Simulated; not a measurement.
# Nb6Ga2, r2SCAN: a self-consistent calculation at fixed positions

Program: an electronic-structure code (development build), plane waves with its own PAW datasets. The cell is a known structure type with other elements put in, at an estimated volume. It was generated, and needn't be a real material.

## Input

Lengths are in Å, energies in eV and positions fractional. Keys for the starting density, mixing and convergence are left out.

```yaml
crystal:
  lattice:
    - [5.012375, 0.0, 0.0]
    - [0.0, 5.012375, 0.0]
    - [0.0, 0.0, 5.012375]
  atoms:
    - { symbol: Nb, position: [0.25, 0.0, 0.5] }
    - { symbol: Nb, position: [0.5, 0.75, 0.0] }
    - { symbol: Nb, position: [0.75, 0.0, 0.5] }
    - { symbol: Nb, position: [0.5, 0.25, 0.0] }
    - { symbol: Nb, position: [0.0, 0.5, 0.75] }
    - { symbol: Nb, position: [0.0, 0.5, 0.25] }
    - { symbol: Ga, position: [0.0, 0.0, 0.0] }
    - { symbol: Ga, position: [0.5, 0.5, 0.5] }
kpoints:
  mp_grid: { grid: [4, 4, 4], shift: [0.5, 0.5, 0.5] }
magnetization:
  spin_polarized: false
scf:
  occupations: { method: fermi_dirac }
  lower_state_search: "off"
hamiltonian:
  pseudopotentials: { kind: paw }
  xc: r2scan
basis:
  ecutwfc: 500
```

## Result

- Free energy: -34963.7144 eV per cell, -4370.4643 eV per atom (its zero depends on the PAW datasets)
- Energy extrapolated to zero smearing: -34963.5623 eV per cell
- Valence electrons: 104
- k-points at the start of the run: 4
- Spin: not polarised

Electrons near each atom are the smooth valence density's integral over a sphere (radii in Å: Nb 1.40, Ga 1.40). The spheres may overlap, only waves up to 11 Å⁻¹ are summed, and the values aren't ionic charges.

| Atom | Electrons |
|---|---|
| Nb 1 | 11.65 |
| Nb 2 | 11.65 |
| Nb 3 | 11.65 |
| Nb 4 | 11.65 |
| Nb 5 | 11.65 |
| Nb 6 | 11.65 |
| Ga 7 | 12.62 |
| Ga 8 | 12.62 |

Long-wave Fourier components of the smooth valence density, as its integral over the cell times exp(-iG·r), in electrons:

| h k l | d, Å | Re | Im |
|---|---|---|---|
| 0 1 1 | 3.544 | 3.72 | 0.00 |
| 0 1 -1 | 3.544 | 3.72 | 0.00 |
| 1 0 1 | 3.544 | 3.72 | 0.00 |
| 1 0 -1 | 3.544 | 3.72 | 0.00 |
| 1 1 0 | 3.544 | 3.72 | 0.00 |
| 1 -1 0 | 3.544 | 3.72 | 0.00 |
| 0 0 2 | 2.506 | 27.3 | 0.00 |
| 0 2 0 | 2.506 | 27.3 | 0.00 |
| 2 0 0 | 2.506 | 27.3 | 0.00 |
| 0 1 2 | 2.242 | 18.1 | 0.00 |
| 0 1 -2 | 2.242 | 18.1 | 0.00 |
| 0 2 1 | 2.242 | -18.1 | 0.00 |
| 0 2 -1 | 2.242 | -18.1 | 0.00 |
| 1 0 2 | 2.242 | -18.1 | 0.00 |

This state isn't known to be the ground state.
